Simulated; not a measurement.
# S2TlCo2, r2SCAN: a self-consistent calculation at fixed positions

Program: an electronic-structure code (development build), plane waves with its own PAW datasets. The cell is a slab in vacuum. It was generated, and needn't be a real material.

## Input

Lengths are in Å, energies in eV and positions fractional. Keys for the starting density, mixing and convergence are left out.

```yaml
crystal:
  lattice:
    - [7.058294, 0.0, 0.0]
    - [-0.769304, 3.596179, 0.0]
    - [0.0, 0.0, 15.10776]
  atoms:
    - { symbol: S, position: [0.716967, 0.371886, 0.034926], spin: 0.0 }
    - { symbol: S, position: [0.438631, 0.73454, 0.206091], spin: 0.0 }
    - { symbol: Tl, position: [0.07334, 0.032953, 0.119097], spin: 0.0 }
    - { symbol: Co, position: [0.617595, 0.313205, 0.180332], spin: 3.0 }
    - { symbol: Co, position: [0.540526, 0.777034, 0.06466], spin: 3.0 }
kpoints:
  mp_grid: { grid: [3, 5, 1], shift: [0.5, 0.5, 0.0] }
magnetization:
  spin_polarized: true
scf:
  occupations: { method: fermi_dirac }
hamiltonian:
  pseudopotentials: { kind: paw }
  xc: r2scan
basis:
  ecutwfc: 500
```

## Result

- Free energy: -23533.0145 eV per cell, -4706.6029 eV per atom (its zero depends on the PAW datasets)
- Energy extrapolated to zero smearing: -23532.9908 eV per cell
- Valence electrons: 59
- k-points at the start of the run: 8
- Spin: collinear
- Total spin moment of the cell: about 4.9 μB

Electrons near each atom are the smooth valence density's integral over a sphere (radii in Å: S 1.32, Tl 1.40, Co 1.39). The spheres may overlap, only waves up to 11 Å⁻¹ are summed, and the values aren't ionic charges. The spin moments are the program's own, from other spheres that don't overlap.

| Atom | Electrons | Spin moment, μB |
|---|---|---|
| S 1 | 5.45 | 0.13 |
| S 2 | 5.47 | 0.13 |
| Tl 3 | 11.13 | -0.01 |
| Co 4 | 16.58 | 2.13 |
| Co 5 | 16.64 | 2.11 |

Long-wave Fourier components of the smooth valence density, as the integral over the cell of the density times exp(-iG·r), in electrons:

| h k l | d, Å | Re | Im |
|---|---|---|---|
| 0 0 1 | 15.108 | 38.9 | -37.2 |
| 0 0 2 | 7.554 | 1.89 | -40.4 |
| 1 0 0 | 6.902 | -23.0 | 12.8 |
| 1 0 1 | 6.278 | -6.94 | 23.5 |
| 1 0 -1 | 6.278 | -20.9 | -5.67 |
| 1 0 2 | 5.095 | 7.68 | 14.2 |
| 1 0 -2 | 5.095 | -6.44 | -11.3 |
| 0 0 3 | 5.036 | -15.4 | -17.9 |
| 1 0 3 | 4.068 | 3.75 | 0.64 |
| 1 0 -3 | 4.068 | 1.28 | -3.38 |
| 0 0 4 | 3.777 | -7.94 | -1.03 |
| 0 1 0 | 3.596 | 2.27 | 0.13 |
| 1 -1 0 | 3.504 | 1.55 | -0.83 |
| 0 1 1 | 3.498 | -1.16 | 3.53 |

This state isn't known to be the ground state.
